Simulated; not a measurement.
# S2Au4, r2SCAN: a self-consistent calculation at fixed positions

Program: an electronic-structure code (development build), plane waves with its own PAW datasets. The cell is a known structure type with other elements put in, at an estimated volume. It was generated, and needn't be a real material.

## Input

Lengths are in Å, energies in eV and positions fractional. Keys for the starting density, mixing and convergence are left out.

```yaml
crystal:
  lattice:
    - [0.0, 3.789061, 3.789061]
    - [3.789061, 0.0, 3.789061]
    - [3.789061, 3.789061, 0.0]
  atoms:
    - { symbol: S, position: [0.0, 0.0, 0.0] }
    - { symbol: S, position: [0.25, 0.25, 0.25] }
    - { symbol: Au, position: [0.625, 0.625, 0.625] }
    - { symbol: Au, position: [0.125, 0.625, 0.625] }
    - { symbol: Au, position: [0.625, 0.625, 0.125] }
    - { symbol: Au, position: [0.625, 0.125, 0.625] }
kpoints:
  mp_grid: { grid: [4, 4, 4], shift: [0.0, 0.0, 0.0] }
magnetization:
  spin_polarized: false
scf:
  occupations: { method: fermi_dirac }
  lower_state_search: "off"
hamiltonian:
  pseudopotentials: { kind: paw }
  xc: r2scan
basis:
  ecutwfc: 500
```

## Result

- Free energy: -54461.3391 eV per cell, -9076.8898 eV per atom (its zero depends on the PAW datasets)
- Energy extrapolated to zero smearing: -54461.2585 eV per cell
- Valence electrons: 88
- k-points at the start of the run: 8
- Spin: not polarised

Electrons near each atom are the smooth valence density's integral over a sphere (radii in Å: S 1.32, Au 1.40). The spheres may overlap, only waves up to 11 Å⁻¹ are summed, and the values aren't ionic charges.

| Atom | Electrons |
|---|---|
| S 1 | 4.91 |
| S 2 | 4.91 |
| Au 3 | 17.98 |
| Au 4 | 17.98 |
| Au 5 | 17.98 |
| Au 6 | 17.98 |

Long-wave Fourier components of the smooth valence density, as its integral over the cell times exp(-iG·r), in electrons:

| h k l | d, Å | Re | Im |
|---|---|---|---|
| 0 1 0 | 4.375 | -17.1 | 17.1 |
| 1 0 0 | 4.375 | -17.1 | 17.1 |
| 1 1 1 | 4.375 | -17.1 | -17.1 |
| 0 0 1 | 4.375 | -17.1 | 17.1 |
| 0 1 -1 | 2.679 | 4.02 | 0.00 |
| 1 0 -1 | 2.679 | 4.02 | 0.00 |
| 1 1 2 | 2.679 | 4.02 | 0.00 |
| 1 2 1 | 2.679 | 4.02 | 0.00 |
| 1 -1 0 | 2.679 | 4.02 | 0.00 |
| 2 1 1 | 2.679 | 4.02 | 0.00 |
| 0 2 1 | 2.285 | 13.6 | 13.6 |
| 1 2 2 | 2.285 | 13.6 | -13.6 |
| 1 -1 1 | 2.285 | 13.6 | -13.6 |
| 1 -1 -1 | 2.285 | 13.6 | 13.6 |

This state isn't known to be the ground state.
